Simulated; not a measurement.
# BrI2NLi6, PBE: a self-consistent calculation at fixed positions

Program: an electronic-structure code (development build), plane waves with its own PAW datasets. The cell is strained, with displaced atoms. It was generated, and needn't be a real material.

## Input

Lengths are in Å, energies in eV and positions fractional. Keys for the starting density, mixing and convergence are left out.

```yaml
crystal:
  lattice:
    - [-0.150156, 4.530411, 4.636565]
    - [4.612864, -0.049641, 4.53605]
    - [4.623116, 4.440148, -0.059894]
  atoms:
    - { symbol: Br, position: [0.004095, 0.015068, 0.992807] }
    - { symbol: I, position: [0.752003, 0.763662, 0.75129] }
    - { symbol: I, position: [0.241261, 0.242619, 0.259862] }
    - { symbol: "N", position: [0.498585, 0.494821, 0.509289] }
    - { symbol: Li, position: [0.688356, 0.324742, 0.674637] }
    - { symbol: Li, position: [0.675197, 0.314987, 0.326979] }
    - { symbol: Li, position: [0.312485, 0.674813, 0.326335] }
    - { symbol: Li, position: [0.310418, 0.687411, 0.677974] }
    - { symbol: Li, position: [0.68055, 0.679392, 0.317065] }
    - { symbol: Li, position: [0.32646, 0.320919, 0.672976] }
kpoints:
  mp_grid: { grid: [4, 4, 4], shift: [0.5, 0.5, 0.5] }
magnetization:
  spin_polarized: false
scf:
  occupations: { method: gaussian, width: 0.0515 }
  lower_state_search: "off"
hamiltonian:
  pseudopotentials: { kind: paw }
  xc: pbe
basis:
  ecutwfc: 420
```

## Result

- Free energy: -19428.3139 eV per cell, -1942.8314 eV per atom (its zero depends on the PAW datasets)
- Energy extrapolated to zero smearing: -19428.3139 eV per cell
- Valence electrons: 64
- k-points at the start of the run: 32
- Spin: not polarised

Electrons near each atom are the smooth valence density's integral over a sphere (radii in Å: Br 1.40, I 1.40, N 1.02, Li 1.40). The spheres may overlap, only waves up to 11 Å⁻¹ are summed, and the values aren't ionic charges.

| Atom | Electrons |
|---|---|
| Br 1 | 6.09 |
| I 2 | 15.11 |
| I 3 | 15.11 |
| N 4 | 5.23 |
| Li 5 | 3.84 |
| Li 6 | 3.51 |
| Li 7 | 3.64 |
| Li 8 | 3.48 |
| Li 9 | 3.51 |
| Li 10 | 3.89 |

Long-wave Fourier components of the smooth valence density, as its integral over the cell times exp(-iG·r), in electrons:

| h k l | d, Å | Re | Im |
|---|---|---|---|
| 1 0 0 | 5.447 | -4.44 | -0.21 |
| 0 0 1 | 5.305 | -6.71 | 0.55 |
| 0 1 0 | 5.294 | -3.73 | -0.71 |
| 1 1 1 | 5.218 | -7.56 | -0.31 |
| 0 1 1 | 4.689 | -11.0 | 1.31 |
| 1 1 0 | 4.614 | -10.8 | -0.20 |
| 1 0 1 | 4.508 | -10.9 | 0.42 |
| 1 0 -1 | 3.347 | 28.9 | 1.26 |
| 1 -1 0 | 3.300 | 28.2 | 0.83 |
| 2 1 1 | 3.238 | 27.6 | -0.33 |
| 1 2 1 | 3.234 | 27.6 | -1.70 |
| 0 1 -1 | 3.212 | 27.9 | 0.33 |
| 1 1 2 | 3.202 | 27.7 | -1.71 |
| 1 -1 -1 | 2.867 | -0.45 | 0.26 |

This state isn't known to be the ground state.
